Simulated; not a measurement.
# BiNaF6, a composed functional: a self-consistent calculation at fixed positions

Program: an electronic-structure code (development build), plane waves with its own PAW datasets. The cell is strained, with displaced atoms. It was generated, and needn't be a real material.

## Input

Lengths are in Å, energies in eV and positions fractional. Keys for the starting density, mixing and convergence are left out.

```yaml
crystal:
  lattice:
    - [5.380539, 0.001049, 0.020437]
    - [-2.689361, 4.719067, -0.016631]
    - [0.018282, -3.153234, 5.030528]
  atoms:
    - { symbol: Bi, position: [0.982752, 0.97995, 0.980841] }
    - { symbol: Na, position: [0.449185, 0.951222, 0.484089] }
    - { symbol: F, position: [0.403571, 0.230759, 0.239839] }
    - { symbol: F, position: [0.021325, 0.375895, 0.230085] }
    - { symbol: F, position: [0.84733, 0.86456, 0.236441] }
    - { symbol: F, position: [0.581684, 0.80457, 0.775566] }
    - { symbol: F, position: [0.930519, 0.533353, 0.725692] }
    - { symbol: F, position: [0.184657, 0.196065, 0.757052] }
kpoints:
  mp_grid: { grid: [4, 5, 4], shift: [0.0, 0.0, 0.0] }
magnetization:
  spin_polarized: false
scf:
  occupations: { method: gaussian, width: 0.1274 }
  lower_state_search: "off"
hamiltonian:
  pseudopotentials: { kind: paw }
  xc: { exchange: { pbe: 0.35, slater: 0.65 }, correlation: pbesol }
basis:
  ecutwfc: 420
```

## Result

- Free energy: -18380.2104 eV per cell, -2297.5263 eV per atom (its zero depends on the PAW datasets)
- Energy extrapolated to zero smearing: -18380.2104 eV per cell
- Valence electrons: 66
- k-points at the start of the run: 42
- Spin: not polarised

Electrons near each atom are the smooth valence density's integral over a sphere (radii in Å: Bi 1.40, Na 1.40, F 0.96). The spheres may overlap, only waves up to 11 Å⁻¹ are summed, and the values aren't ionic charges.

| Atom | Electrons |
|---|---|
| Bi 1 | 13.52 |
| Na 2 | 8.15 |
| F 3 | 6.62 |
| F 4 | 6.75 |
| F 5 | 6.71 |
| F 6 | 6.67 |
| F 7 | 6.62 |
| F 8 | 6.60 |

Long-wave Fourier components of the smooth valence density, as the integral over the cell of the density times exp(-iG·r), in electrons:

| h k l | d, Å | Re | Im |
|---|---|---|---|
| 0 0 1 | 5.026 | 5.49 | 0.47 |
| 0 1 -1 | 4.508 | 11.6 | 0.81 |
| 1 0 0 | 4.472 | 10.7 | -0.54 |
| 1 -1 0 | 4.454 | 10.7 | 2.66 |
| 0 1 0 | 3.995 | 15.1 | -1.17 |
| 1 -1 1 | 3.986 | 15.6 | 0.76 |
| 1 0 -1 | 3.964 | 15.1 | 3.24 |
| 0 1 -2 | 2.949 | 16.9 | 1.42 |
| 1 0 1 | 2.942 | 13.3 | 2.75 |
| 1 -1 -1 | 2.923 | 17.6 | 2.57 |
| 1 1 -1 | 2.716 | -2.09 | 7.60 |
| 1 -2 1 | 2.716 | -2.20 | -0.67 |
| 2 -1 0 | 2.690 | 5.04 | 0.95 |
| 1 -1 2 | 2.543 | -7.89 | -0.50 |

This state isn't known to be the ground state.
